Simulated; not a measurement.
# In6Tb2, r2SCAN: a self-consistent calculation at fixed positions

Program: an electronic-structure code (development build), plane waves with its own PAW datasets. The cell matches entry 1539390 of the Crystallography Open Database, at 0.975 times its volume per atom.

## Input

Lengths are in Å, energies in eV and positions fractional. Keys for the starting density, mixing and convergence are left out.

```yaml
crystal:
  lattice:
    - [4.54179494, 4.54179494, 0.0]
    - [0.0, 4.54179494, 4.54179494]
    - [4.54179494, 0.0, 4.54179494]
  atoms:
    - { symbol: In, position: [0.0, 0.5, 0.0] }
    - { symbol: In, position: [0.5, 0.0, 0.5] }
    - { symbol: In, position: [0.0, 0.0, 0.5] }
    - { symbol: In, position: [0.5, 0.5, 0.0] }
    - { symbol: In, position: [0.0, 0.5, 0.5] }
    - { symbol: In, position: [0.5, 0.0, 0.0] }
    - { symbol: Tb, position: [0.0, 0.0, 0.0], spin: 6.0 }
    - { symbol: Tb, position: [0.5, 0.5, 0.5], spin: 6.0 }
kpoints:
  mp_grid: { grid: [4, 4, 4], shift: [0.0, 0.0, 0.0] }
magnetization:
  spin_polarized: true
scf:
  occupations: { method: fermi_dirac, width: 0.0434 }
hamiltonian:
  pseudopotentials: { kind: paw }
  xc: r2scan
basis:
  ecutwfc: 500
```

## Result

- Free energy: -53588.9156 eV per cell, -6698.6144 eV per atom (its zero depends on the PAW datasets)
- Energy extrapolated to zero smearing: -53588.9004 eV per cell
- Valence electrons: 116
- k-points at the start of the run: 36 (the crystal's symmetry wasn't imposed)
- Spin: collinear
- Total spin moment of the cell: about 12.1 μB

Electrons near each atom are the smooth valence density's integral over a sphere (radii in Å: In 1.40, Tb 1.40). The spheres may overlap, only waves up to 11 Å⁻¹ are summed, and the values aren't ionic charges. The spin moments are the program's own, from other spheres that don't overlap.

| Atom | Electrons | Spin moment, μB |
|---|---|---|
| In 1 | 11.53 | -0.01 |
| In 2 | 11.53 | -0.01 |
| In 3 | 11.53 | -0.01 |
| In 4 | 11.53 | -0.01 |
| In 5 | 11.53 | -0.01 |
| In 6 | 11.53 | -0.01 |
| Tb 7 | 16.79 | 6.04 |
| Tb 8 | 16.79 | 6.04 |

Long-wave Fourier components of the smooth valence density, as its integral over the cell times exp(-iG·r), in electrons:

| h k l | d, Å | Re | Im |
|---|---|---|---|
| 0 1 1 | 4.542 | 9.62 | 0.00 |
| 1 0 1 | 4.542 | 9.63 | 0.00 |
| 1 1 0 | 4.542 | 9.63 | 0.00 |
| 0 1 -1 | 3.212 | 7.95 | 0.00 |
| 1 0 -1 | 3.212 | 7.95 | 0.00 |
| 1 1 2 | 3.212 | 7.95 | 0.00 |
| 1 -1 0 | 3.212 | 7.95 | 0.00 |
| 1 2 1 | 3.212 | 7.95 | 0.00 |
| 2 1 1 | 3.212 | 7.95 | 0.00 |
| 0 0 2 | 2.622 | 60.2 | 0.00 |
| 0 2 0 | 2.622 | 60.2 | 0.00 |
| 2 0 0 | 2.622 | 60.2 | 0.00 |
| 2 2 2 | 2.622 | 60.2 | 0.00 |
| 0 2 2 | 2.271 | 51.3 | 0.00 |

This state isn't known to be the ground state. An open f shell has many self-consistent states, and a run often ends in a higher one.
